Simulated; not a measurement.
# Hf2, PBE: a self-consistent calculation at fixed positions

Program: an electronic-structure code (development build), plane waves with its own PAW datasets. The cell matches entry 9008501 of the Crystallography Open Database, at 0.988 times its volume per atom.

## Input

Lengths are in Å, energies in eV and positions fractional. Keys for the starting density, mixing and convergence are left out.

```yaml
crystal:
  lattice:
    - [1.592026, 2.757467, 0.0]
    - [-1.592026, 2.757467, 0.0]
    - [0.0, 0.0, 5.037789]
  atoms:
    - { symbol: Hf, position: [0.33333, 0.33334, 0.25] }
    - { symbol: Hf, position: [0.66666, 0.66667, 0.75] }
kpoints:
  mp_grid: { grid: [6, 6, 4], shift: [0.0, 0.0, 0.0] }
magnetization:
  spin_polarized: false
scf:
  occupations: { method: fermi_dirac }
  lower_state_search: "off"
hamiltonian:
  pseudopotentials: { kind: paw }
  xc: pbe
basis:
  ecutwfc: 420
```

## Result

- Free energy: -31442.7298 eV per cell, -15721.3649 eV per atom (its zero depends on the PAW datasets)
- Energy extrapolated to zero smearing: -31442.6949 eV per cell
- Valence electrons: 52
- k-points at the start of the run: 21
- Spin: not polarised

Electrons near each atom are the smooth valence density's integral over a sphere (radii in Å: Hf 1.40). The spheres may overlap, only waves up to 11 Å⁻¹ are summed, and the values aren't ionic charges.

| Atom | Electrons |
|---|---|
| Hf 1 | 24.02 |
| Hf 2 | 24.02 |

Long-wave Fourier components of the smooth valence density, as its integral over the cell times exp(-iG·r), in electrons:

| h k l | d, Å | Re | Im |
|---|---|---|---|
| 0 1 0 | 2.757 | -16.4 | 0.00 |
| 1 0 0 | 2.757 | -16.4 | 0.00 |
| 1 1 0 | 2.757 | -16.4 | 0.00 |
| 0 0 2 | 2.519 | -30.5 | 0.00 |
| 0 1 1 | 2.419 | -25.4 | 0.00 |
| 0 1 -1 | 2.419 | 25.4 | 0.00 |
| 1 0 1 | 2.419 | -25.4 | 0.00 |
| 1 0 -1 | 2.419 | 25.4 | 0.00 |
| 1 1 1 | 2.419 | 25.4 | 0.00 |
| 1 1 -1 | 2.419 | -25.4 | 0.00 |
| 0 1 2 | 1.860 | 11.2 | 0.00 |
| 0 1 -2 | 1.860 | 11.2 | 0.00 |
| 1 0 2 | 1.860 | 11.2 | 0.00 |
| 1 0 -2 | 1.860 | 11.2 | 0.00 |

This state isn't known to be the ground state.
